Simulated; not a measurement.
# O7Mg2P2, PBE: a self-consistent calculation at fixed positions

Program: an electronic-structure code (development build), plane waves with its own PAW datasets. The cell is disordered. It was generated, and needn't be a real material.

## Input

Lengths are in Å, energies in eV and positions fractional. Keys for the starting density, mixing and convergence are left out.

```yaml
crystal:
  lattice:
    - [4.631967, 0.389768, 0.30078]
    - [-0.218092, 5.282735, 0.017829]
    - [-0.428472, -0.072594, 4.832413]
  atoms:
    - { symbol: O, position: [0.371646, 0.473472, 0.084558] }
    - { symbol: O, position: [0.32105, 0.135848, 0.366154] }
    - { symbol: O, position: [0.04446, 0.665573, 0.002245] }
    - { symbol: O, position: [0.093796, 0.527209, 0.350639] }
    - { symbol: O, position: [0.967246, 0.446212, 0.696999] }
    - { symbol: Mg, position: [0.587169, 0.122499, 0.850937] }
    - { symbol: Mg, position: [0.758028, 0.884046, 0.338067] }
    - { symbol: P, position: [0.532327, 0.471934, 0.493815] }
    - { symbol: P, position: [0.217479, 0.815738, 0.640914] }
    - { symbol: O, position: [0.007183, 0.301356, 0.045783] }
    - { symbol: O, position: [0.672053, 0.601264, 0.89719] }
kpoints:
  mp_grid: { grid: [4, 4, 4], shift: [0.5, 0.5, 0.5] }
magnetization:
  spin_polarized: false
scf:
  occupations: { method: fermi_dirac }
  lower_state_search: "off"
hamiltonian:
  pseudopotentials: { kind: paw }
  xc: pbe
basis:
  ecutwfc: 420
```

## Result

- Free energy: -9304.6828 eV per cell, -845.8803 eV per atom (its zero depends on the PAW datasets)
- Energy extrapolated to zero smearing: -9304.5776 eV per cell
- Valence electrons: 72
- k-points at the start of the run: 32
- Spin: not polarised

Electrons near each atom are the smooth valence density's integral over a sphere (radii in Å: O 0.95, Mg 1.40, P 1.39). The spheres may overlap, only waves up to 11 Å⁻¹ are summed, and the values aren't ionic charges.

| Atom | Electrons |
|---|---|
| O 1 | 5.43 |
| O 2 | 5.45 |
| O 3 | 5.45 |
| O 4 | 5.46 |
| O 5 | 5.41 |
| Mg 6 | 8.90 |
| Mg 7 | 8.95 |
| P 8 | 4.58 |
| P 9 | 4.46 |
| O 10 | 5.36 |
| O 11 | 5.44 |

Long-wave Fourier components of the smooth valence density, as its integral over the cell times exp(-iG·r), in electrons:

| h k l | d, Å | Re | Im |
|---|---|---|---|
| 0 1 0 | 5.282 | -10.3 | -0.83 |
| 0 0 1 | 4.850 | 5.93 | -2.27 |
| 1 0 0 | 4.652 | 2.28 | 2.63 |
| 0 1 -1 | 3.585 | -9.89 | -1.07 |
| 1 1 0 | 3.567 | -15.1 | 11.2 |
| 0 1 1 | 3.560 | -3.91 | -4.89 |
| 1 -1 0 | 3.420 | -5.30 | 1.69 |
| 1 0 -1 | 3.399 | 5.38 | 5.65 |
| 1 0 1 | 3.317 | -5.66 | -1.28 |
| 1 1 -1 | 2.906 | -2.47 | -3.37 |
| 1 1 1 | 2.842 | 9.79 | 5.47 |
| 1 -1 -1 | 2.813 | -10.0 | 12.1 |
| 1 -1 1 | 2.777 | 4.33 | -10.8 |
| 0 2 0 | 2.641 | 6.96 | -5.02 |

This state isn't known to be the ground state.
